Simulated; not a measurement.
# Ir2Mo6, PBE: a self-consistent calculation at fixed positions

Program: an electronic-structure code (development build), plane waves with its own PAW datasets. The cell is a known structure type with other elements put in, at an estimated volume. It was generated, and needn't be a real material.

## Input

Lengths are in Å, energies in eV and positions fractional. Keys for the starting density, mixing and convergence are left out.

```yaml
crystal:
  lattice:
    - [4.917256, 0.0, 0.0]
    - [0.0, 4.917256, 0.0]
    - [0.0, 0.0, 4.917256]
  atoms:
    - { symbol: Ir, position: [0.0, 0.0, 0.0] }
    - { symbol: Ir, position: [0.5, 0.5, 0.5] }
    - { symbol: Mo, position: [0.25, 0.0, 0.5] }
    - { symbol: Mo, position: [0.5, 0.75, 0.0] }
    - { symbol: Mo, position: [0.75, 0.0, 0.5] }
    - { symbol: Mo, position: [0.5, 0.25, 0.0] }
    - { symbol: Mo, position: [0.0, 0.5, 0.75] }
    - { symbol: Mo, position: [0.0, 0.5, 0.25] }
kpoints:
  mp_grid: { grid: [4, 4, 4], shift: [0.5, 0.5, 0.5] }
magnetization:
  spin_polarized: false
scf:
  occupations: { method: methfessel_paxton, width: 0.0559 }
  lower_state_search: "off"
hamiltonian:
  pseudopotentials: { kind: paw }
  xc: pbe
basis:
  ecutwfc: 420
```

## Result

- Free energy: -53607.6814 eV per cell, -6700.9602 eV per atom (its zero depends on the PAW datasets)
- Energy extrapolated to zero smearing: -53607.6821 eV per cell
- Valence electrons: 118
- k-points at the start of the run: 4
- Spin: not polarised

Electrons near each atom are the smooth valence density's integral over a sphere (radii in Å: Ir 1.40, Mo 1.40). The spheres may overlap, only waves up to 11 Å⁻¹ are summed, and the values aren't ionic charges.

| Atom | Electrons |
|---|---|
| Ir 1 | 16.29 |
| Ir 2 | 16.29 |
| Mo 3 | 13.01 |
| Mo 4 | 13.01 |
| Mo 5 | 13.01 |
| Mo 6 | 13.01 |
| Mo 7 | 13.01 |
| Mo 8 | 13.01 |

Long-wave Fourier components of the smooth valence density, as its integral over the cell times exp(-iG·r), in electrons:

| h k l | d, Å | Re | Im |
|---|---|---|---|
| 0 1 1 | 3.477 | 4.83 | 0.00 |
| 0 1 -1 | 3.477 | 4.83 | 0.00 |
| 1 0 1 | 3.477 | 4.83 | 0.00 |
| 1 0 -1 | 3.477 | 4.83 | 0.00 |
| 1 1 0 | 3.477 | 4.83 | 0.00 |
| 1 -1 0 | 3.477 | 4.83 | 0.00 |
| 0 0 2 | 2.459 | 28.0 | 0.00 |
| 0 2 0 | 2.459 | 28.0 | 0.00 |
| 2 0 0 | 2.459 | 28.0 | 0.00 |
| 0 1 2 | 2.199 | 20.3 | 0.00 |
| 0 1 -2 | 2.199 | 20.3 | 0.00 |
| 0 2 1 | 2.199 | -20.3 | 0.00 |
| 0 2 -1 | 2.199 | -20.3 | 0.00 |
| 1 0 2 | 2.199 | -20.3 | 0.00 |

This state isn't known to be the ground state.
